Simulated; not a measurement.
# B3Er2, a composed functional: a self-consistent calculation at fixed positions

Program: an electronic-structure code (development build), plane waves with its own PAW datasets. The cell is a crystal's, with a point defect. It was generated, and needn't be a real material.

## Input

Lengths are in Å, energies in eV and positions fractional. Keys for the starting density, mixing and convergence are left out.

```yaml
crystal:
  lattice:
    - [4.92667, 2.84893, -0.014606]
    - [-1.614792, 2.801417, 0.044787]
    - [-0.034415, 0.040063, 3.732902]
  atoms:
    - { symbol: B, position: [0.664413, 0.012078, 0.489569] }
    - { symbol: B, position: [0.335062, 0.994558, 0.497572] }
    - { symbol: B, position: [0.829606, 0.494338, 0.500056] }
    - { symbol: Er, position: [0.997406, 0.999578, 0.006568] }
    - { symbol: Er, position: [0.500004, 0.498346, 0.000998] }
kpoints:
  mp_grid: { grid: [3, 6, 5], shift: [0.0, 0.0, 0.0] }
magnetization:
  spin_polarized: false
scf:
  occupations: { method: tetrahedron }
  lower_state_search: "off"
hamiltonian:
  pseudopotentials: { kind: paw }
  xc:
    exchange: { pbe: { weight: 1.0, kappa: 0.974, mu: 0.1122 } }
    correlation: lyp
basis:
  ecutwfc: 420
```

## Result

- Free energy: -24324.2490 eV per cell, -4864.8498 eV per atom (its zero depends on the PAW datasets)
- Valence electrons: 53
- k-points at the start of the run: 46
- Spin: not polarised

Electrons near each atom are the smooth valence density's integral over a sphere (radii in Å: B 1.15, Er 1.40). The spheres may overlap, only waves up to 11 Å⁻¹ are summed, and the values aren't ionic charges.

| Atom | Electrons |
|---|---|
| B 1 | 3.02 |
| B 2 | 2.64 |
| B 3 | 2.85 |
| Er 4 | 20.23 |
| Er 5 | 20.30 |

Long-wave Fourier components of the smooth valence density, as its integral over the cell times exp(-iG·r), in electrons:

| h k l | d, Å | Re | Im |
|---|---|---|---|
| 1 0 0 | 5.691 | -1.34 | 2.49 |
| 0 0 1 | 3.732 | 27.4 | -0.95 |
| 0 1 0 | 3.233 | 1.64 | -0.25 |
| 1 0 -1 | 3.128 | 0.64 | -0.57 |
| 1 0 1 | 3.113 | 0.80 | -1.47 |
| 2 0 0 | 2.845 | 26.1 | 1.57 |
| 1 1 0 | 2.813 | 26.1 | -0.79 |
| 1 -1 0 | 2.809 | 25.7 | -1.18 |
| 0 1 1 | 2.478 | -0.87 | -0.54 |
| 0 1 -1 | 2.410 | -0.78 | 0.50 |
| 1 -1 -1 | 2.274 | 24.6 | 1.10 |
| 1 1 1 | 2.270 | 24.4 | 0.34 |
| 2 0 -1 | 2.268 | 24.4 | 0.46 |
| 2 0 1 | 2.257 | 24.3 | -0.56 |

This state isn't known to be the ground state.
